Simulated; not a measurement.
# Co8Cr4Ga4, PBE: a self-consistent calculation at fixed positions

Program: an electronic-structure code (development build), plane waves with its own PAW datasets. The cell is strained, with displaced atoms. It was generated, and needn't be a real material.

## Input

Lengths are in Å, energies in eV and positions fractional. Keys for the starting density, mixing and convergence are left out.

```yaml
crystal:
  lattice:
    - [-2.938816, 2.939335, 5.871485]
    - [2.931327, -2.924737, 5.860441]
    - [2.933728, 2.930694, 0.001777]
  atoms:
    - { symbol: Co, position: [0.129929, 0.116618, 0.519908] }
    - { symbol: Co, position: [0.144782, 0.619042, 0.975351] }
    - { symbol: Co, position: [0.621489, 0.134714, 0.016077] }
    - { symbol: Co, position: [0.632672, 0.632519, 0.504036] }
    - { symbol: Co, position: [0.374384, 0.397894, 0.522708] }
    - { symbol: Co, position: [0.357693, 0.873918, 0.988966] }
    - { symbol: Co, position: [0.857737, 0.363983, 0.0173] }
    - { symbol: Co, position: [0.878262, 0.863682, 0.514664] }
    - { symbol: Cr, position: [0.006699, 0.988906, 0.006668] }
    - { symbol: Cr, position: [0.000288, 0.490899, 0.508938] }
    - { symbol: Cr, position: [0.505591, 0.00195, 0.51714] }
    - { symbol: Cr, position: [0.510407, 0.497803, 0.015022] }
    - { symbol: Ga, position: [0.222365, 0.263386, 0.017423] }
    - { symbol: Ga, position: [0.275156, 0.746848, 0.503532] }
    - { symbol: Ga, position: [0.75419, 0.249103, 0.486386] }
    - { symbol: Ga, position: [0.744392, 0.760679, 0.012805] }
kpoints:
  mp_grid: { grid: [3, 3, 4], shift: [0.5, 0.5, 0.5] }
magnetization:
  spin_polarized: false
scf:
  occupations: { method: fermi_dirac }
  lower_state_search: "off"
hamiltonian:
  pseudopotentials: { kind: paw }
  xc: pbe
basis:
  ecutwfc: 420
```

## Result

- Free energy: -69650.9839 eV per cell, -4353.1865 eV per atom (its zero depends on the PAW datasets)
- Energy extrapolated to zero smearing: -69650.3971 eV per cell
- Valence electrons: 244
- k-points at the start of the run: 18
- Spin: not polarised

Electrons near each atom are the smooth valence density's integral over a sphere (radii in Å: Co 1.39, Cr 1.40, Ga 1.40). The spheres may overlap, only waves up to 11 Å⁻¹ are summed, and the values aren't ionic charges.

| Atom | Electrons |
|---|---|
| Co 1 | 16.92 |
| Co 2 | 16.89 |
| Co 3 | 16.90 |
| Co 4 | 16.95 |
| Co 5 | 16.88 |
| Co 6 | 16.95 |
| Co 7 | 16.97 |
| Co 8 | 16.86 |
| Cr 9 | 13.61 |
| Cr 10 | 13.54 |
| Cr 11 | 13.51 |
| Cr 12 | 13.70 |
| Ga 13 | 12.39 |
| Ga 14 | 12.58 |
| Ga 15 | 12.52 |
| Ga 16 | 12.43 |

Long-wave Fourier components of the smooth valence density, as the integral over the cell of the density times exp(-iG·r), in electrons:

| h k l | d, Å | Re | Im |
|---|---|---|---|
| 1 0 0 | 6.783 | -1.15 | -0.62 |
| 0 1 0 | 6.766 | -1.99 | 1.70 |
| 1 1 0 | 5.866 | 6.72 | -2.73 |
| 1 -1 0 | 4.149 | -0.27 | 3.45 |
| 0 0 1 | 4.147 | -0.07 | 3.39 |
| 2 1 0 | 3.541 | -3.35 | -4.53 |
| 1 0 -1 | 3.538 | -6.10 | -2.41 |
| 0 1 1 | 3.538 | -3.63 | -2.88 |
| 1 0 1 | 3.537 | 7.51 | -0.33 |
| 1 2 0 | 3.534 | -2.78 | -4.49 |
| 0 1 -1 | 3.533 | 5.27 | -4.06 |
| 2 0 0 | 3.391 | -7.58 | -3.51 |
| 1 1 1 | 3.388 | 4.71 | -0.52 |
| 1 1 -1 | 3.385 | 9.61 | 2.75 |

This state isn't known to be the ground state. Spin polarisation was switched off, and a magnetic state may lie much lower.
